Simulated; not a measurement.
# N2Ti2I2F, PBE +U: a self-consistent calculation at fixed positions

Program: an electronic-structure code (development build), plane waves with its own PAW datasets. The cell is a crystal's, with a point defect. It was generated, and needn't be a real material.

## Input

Lengths are in Å, energies in eV and positions fractional. Keys for the starting density, mixing and convergence are left out.

```yaml
crystal:
  lattice:
    - [4.047782, 0.002928, -0.000304]
    - [0.002611, 3.607869, 0.001393]
    - [-0.00069, 0.003549, 9.200538]
  atoms:
    - { symbol: "N", position: [0.98695, 0.051244, 0.982019] }
    - { symbol: "N", position: [0.484288, 0.505865, 0.028199] }
    - { symbol: Ti, position: [0.960289, 0.505971, 0.059451] }
    - { symbol: Ti, position: [0.48479, 0.968236, 0.914448] }
    - { symbol: I, position: [0.016571, 0.977173, 0.304341] }
    - { symbol: I, position: [0.478577, 0.450808, 0.700849] }
    - { symbol: F, position: [0.510743, 0.425522, 0.373093] }
kpoints:
  mp_grid: { grid: [5, 5, 2], shift: [0.5, 0.5, 0.5] }
magnetization:
  spin_polarized: true
scf:
  occupations: { method: gaussian, width: 0.1028 }
hamiltonian:
  pseudopotentials: { kind: paw }
  xc: pbe
  hubbard:
    projectors: all-electron-ortho-atomic
    sites: [{ species: Ti, l: d, u: 3.41, j: 1.0 }]
basis:
  ecutwfc: 420
```

## Result

- Free energy: -21600.5261 eV per cell, -3085.7894 eV per atom (its zero depends on the PAW datasets)
- Energy extrapolated to zero smearing: -21600.5223 eV per cell
- Valence electrons: 75
- k-points at the start of the run: 25
- Spin: collinear
- Total spin moment of the cell: about 1.0 μB

Electrons near each atom are the smooth valence density's integral over a sphere (radii in Å: N 1.02, Ti 1.40, I 1.40, F 0.96). The spheres may overlap, only waves up to 11 Å⁻¹ are summed, and the values aren't ionic charges. The spin moments are the program's own, from other spheres that don't overlap.

| Atom | Electrons | Spin moment, μB |
|---|---|---|
| N 1 | 5.04 | 0.01 |
| N 2 | 4.96 | 0.01 |
| Ti 3 | 11.71 | 0.00 |
| Ti 4 | 11.25 | 0.00 |
| I 5 | 14.96 | 0.36 |
| I 6 | 15.19 | 0.00 |
| F 7 | 6.57 | 0.33 |

Long-wave Fourier components of the smooth valence density, as its integral over the cell times exp(-iG·r), in electrons:

| h k l | d, Å | Re | Im |
|---|---|---|---|
| 0 0 1 | 9.200 | 14.5 | -3.42 |
| 0 0 2 | 4.600 | -1.78 | 8.36 |
| 1 0 0 | 4.048 | -6.41 | -1.27 |
| 1 0 -1 | 3.705 | 2.57 | 25.7 |
| 1 0 1 | 3.705 | 5.96 | -22.2 |
| 0 1 0 | 3.608 | -5.39 | -3.76 |
| 0 1 1 | 3.360 | 4.69 | -5.95 |
| 0 1 -1 | 3.358 | -0.01 | 11.7 |
| 0 0 3 | 3.067 | 30.2 | -4.58 |
| 1 0 -2 | 3.039 | 1.27 | 5.44 |
| 1 0 2 | 3.039 | 3.57 | 0.40 |
| 0 1 2 | 2.840 | -2.44 | 20.3 |
| 0 1 -2 | 2.838 | -0.74 | -17.6 |
| 1 1 0 | 2.695 | 15.7 | 2.40 |

This state isn't known to be the ground state.
